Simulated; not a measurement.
# ReO6Ba2Eu, PBE: a self-consistent calculation at fixed positions

Program: an electronic-structure code (development build), plane waves with its own PAW datasets. The cell is a known structure type with other elements put in, then strained and with its atoms displaced. It was generated, and needn't be a real material.

## Input

Lengths are in Å, energies in eV and positions fractional. Keys for the starting density, mixing and convergence are left out.

```yaml
crystal:
  lattice:
    - [0.020349, 4.324907, 4.370928]
    - [4.425913, 0.010353, 4.380924]
    - [4.424599, 4.333588, 0.011668]
  atoms:
    - { symbol: Re, position: [0.017821, 0.006212, 0.982221] }
    - { symbol: O, position: [0.773453, 0.242659, 0.174994] }
    - { symbol: O, position: [0.198546, 0.76571, 0.259949] }
    - { symbol: O, position: [0.252699, 0.748874, 0.794471] }
    - { symbol: O, position: [0.785371, 0.241551, 0.752163] }
    - { symbol: O, position: [0.247606, 0.218643, 0.789653] }
    - { symbol: O, position: [0.761585, 0.782575, 0.208462] }
    - { symbol: Ba, position: [0.260406, 0.230438, 0.232173] }
    - { symbol: Ba, position: [0.817675, 0.726106, 0.735494] }
    - { symbol: Eu, position: [0.532368, 0.529297, 0.448003] }
kpoints:
  mp_grid: { grid: [4, 4, 4], shift: [0.0, 0.0, 0.0] }
magnetization:
  spin_polarized: false
scf:
  occupations: { method: fermi_dirac }
  lower_state_search: "off"
hamiltonian:
  pseudopotentials: { kind: paw }
  xc: pbe
basis:
  ecutwfc: 420
```

## Result

- Free energy: -34941.5555 eV per cell, -3494.1555 eV per atom (its zero depends on the PAW datasets)
- Energy extrapolated to zero smearing: -34941.1033 eV per cell
- Valence electrons: 88
- k-points at the start of the run: 36
- Spin: not polarised

Electrons near each atom are the smooth valence density's integral over a sphere (radii in Å: Re 1.40, O 0.95, Ba 1.40, Eu 1.40). The spheres may overlap, only waves up to 11 Å⁻¹ are summed, and the values aren't ionic charges.

| Atom | Electrons |
|---|---|
| Re 1 | 14.20 |
| O 2 | 5.69 |
| O 3 | 5.67 |
| O 4 | 5.64 |
| O 5 | 5.63 |
| O 6 | 5.65 |
| O 7 | 5.68 |
| Ba 8 | 7.32 |
| Ba 9 | 7.34 |
| Eu 10 | 14.91 |

Long-wave Fourier components of the smooth valence density, as the integral over the cell of the density times exp(-iG·r), in electrons:

| h k l | d, Å | Re | Im |
|---|---|---|---|
| 1 1 1 | 5.061 | 1.32 | 0.52 |
| 0 1 0 | 5.045 | 1.51 | 1.97 |
| 0 0 1 | 5.044 | 5.56 | -2.54 |
| 1 0 0 | 5.030 | 4.84 | 0.94 |
| 0 1 1 | 4.415 | 23.6 | -2.00 |
| 1 1 0 | 4.370 | 21.8 | -5.08 |
| 1 0 1 | 4.324 | 22.3 | 2.90 |
| 1 2 1 | 3.114 | 16.5 | -2.76 |
| 1 0 -1 | 3.098 | 15.1 | -6.73 |
| 1 1 2 | 3.096 | 17.7 | 3.19 |
| 1 -1 0 | 3.083 | 16.0 | -3.30 |
| 2 1 1 | 3.074 | 15.5 | -5.71 |
| 0 1 -1 | 3.073 | 15.0 | -6.48 |
| 1 2 2 | 2.662 | -6.12 | -1.17 |

This state isn't known to be the ground state. Spin polarisation was switched off, and a magnetic state may lie much lower.
